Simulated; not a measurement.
# Tl2Cr4S8, PBE +U: a self-consistent calculation at fixed positions

Program: an electronic-structure code (development build), plane waves with its own PAW datasets. The cell is a slab in vacuum. It was generated, and needn't be a real material.

## Input

Lengths are in Å, energies in eV and positions fractional. Keys for the starting density, mixing and convergence are left out.

```yaml
crystal:
  lattice:
    - [7.275937, 0.0, 0.0]
    - [3.628565, 6.282778, 0.0]
    - [0.0, 0.0, 22.24543341]
  atoms:
    - { symbol: Tl, position: [0.01565, 0.030129, 0.3821009] }
    - { symbol: Tl, position: [0.338191, 0.374721, 0.45062841] }
    - { symbol: Cr, position: [0.847304, 0.876215, 0.54612402] }
    - { symbol: Cr, position: [0.348828, 0.864286, 0.55294204] }
    - { symbol: Cr, position: [0.669313, 0.70687, 0.42186605] }
    - { symbol: Cr, position: [0.858552, 0.363036, 0.55398372] }
    - { symbol: S, position: [0.542163, 0.534934, 0.49014454] }
    - { symbol: S, position: [0.703897, 0.192135, 0.61377718] }
    - { symbol: S, position: [0.676058, 0.693939, 0.61386909] }
    - { symbol: S, position: [0.173118, 0.730203, 0.61789911] }
    - { symbol: S, position: [0.99049, 0.552159, 0.48536822] }
    - { symbol: S, position: [0.168697, 0.192092, 0.61729028] }
    - { symbol: S, position: [0.537673, 0.004937, 0.48596055] }
    - { symbol: S, position: [0.019038, 0.014798, 0.49168584] }
kpoints:
  mp_grid: { grid: [3, 3, 1], shift: [0.5, 0.5, 0.0] }
magnetization:
  spin_polarized: false
scf:
  occupations: { method: fermi_dirac }
  lower_state_search: "off"
hamiltonian:
  pseudopotentials: { kind: paw }
  xc: pbe
  hubbard:
    projectors: all-electron-ortho-atomic
    sites: [{ species: Cr, l: d, u_eff: 4.05 }]
efield:
  axis: 3
  dipole_correction: true
basis:
  ecutwfc: 420
```

## Result

- Free energy: -43595.9041 eV per cell, -3113.9932 eV per atom (its zero depends on the PAW datasets)
- Energy extrapolated to zero smearing: -43595.7380 eV per cell
- Valence electrons: 130
- k-points at the start of the run: 5
- Spin: not polarised

Electrons near each atom are the smooth valence density's integral over a sphere (radii in Å: Tl 1.40, Cr 1.40, S 1.32). The spheres may overlap, only waves up to 11 Å⁻¹ are summed, and the values aren't ionic charges.

| Atom | Electrons |
|---|---|
| Tl 1 | 11.25 |
| Tl 2 | 11.49 |
| Cr 3 | 13.25 |
| Cr 4 | 13.14 |
| Cr 5 | 12.98 |
| Cr 6 | 13.17 |
| S 7 | 5.42 |
| S 8 | 5.05 |
| S 9 | 5.16 |
| S 10 | 5.02 |
| S 11 | 5.48 |
| S 12 | 5.05 |
| S 13 | 5.46 |
| S 14 | 5.49 |

Eigenvalues of the Hubbard occupation matrices (for one spin):

- Cr 3 3d: 0.09 0.29 0.35 0.77 0.93
- Cr 4 3d: 0.09 0.27 0.41 0.67 0.96
- Cr 5 3d: 0.07 0.17 0.18 0.98 0.99
- Cr 6 3d: 0.10 0.25 0.46 0.62 0.96

Long-wave Fourier components of the smooth valence density, as its integral over the cell times exp(-iG·r), in electrons:

| h k l | d, Å | Re | Im |
|---|---|---|---|
| 0 0 1 | 22.245 | -115 | 8.16 |
| 0 0 2 | 11.123 | 75.9 | -12.9 |
| 0 0 3 | 7.415 | -31.8 | 13.1 |
| 1 0 0 | 6.301 | 8.29 | 12.9 |
| 1 1 0 | 6.293 | 3.32 | -15.6 |
| 0 1 0 | 6.283 | 10.2 | 13.2 |
| 1 0 1 | 6.062 | -6.94 | -11.6 |
| 1 0 -1 | 6.062 | -4.36 | -12.2 |
| 1 1 1 | 6.055 | 1.56 | 13.2 |
| 1 1 -1 | 6.055 | -3.79 | 12.8 |
| 0 1 1 | 6.046 | -8.11 | -12.2 |
| 0 1 -1 | 6.046 | -6.80 | -12.3 |
| 0 0 4 | 5.561 | -1.21 | -10.6 |
| 1 0 2 | 5.482 | 2.42 | 5.98 |

This state isn't known to be the ground state.
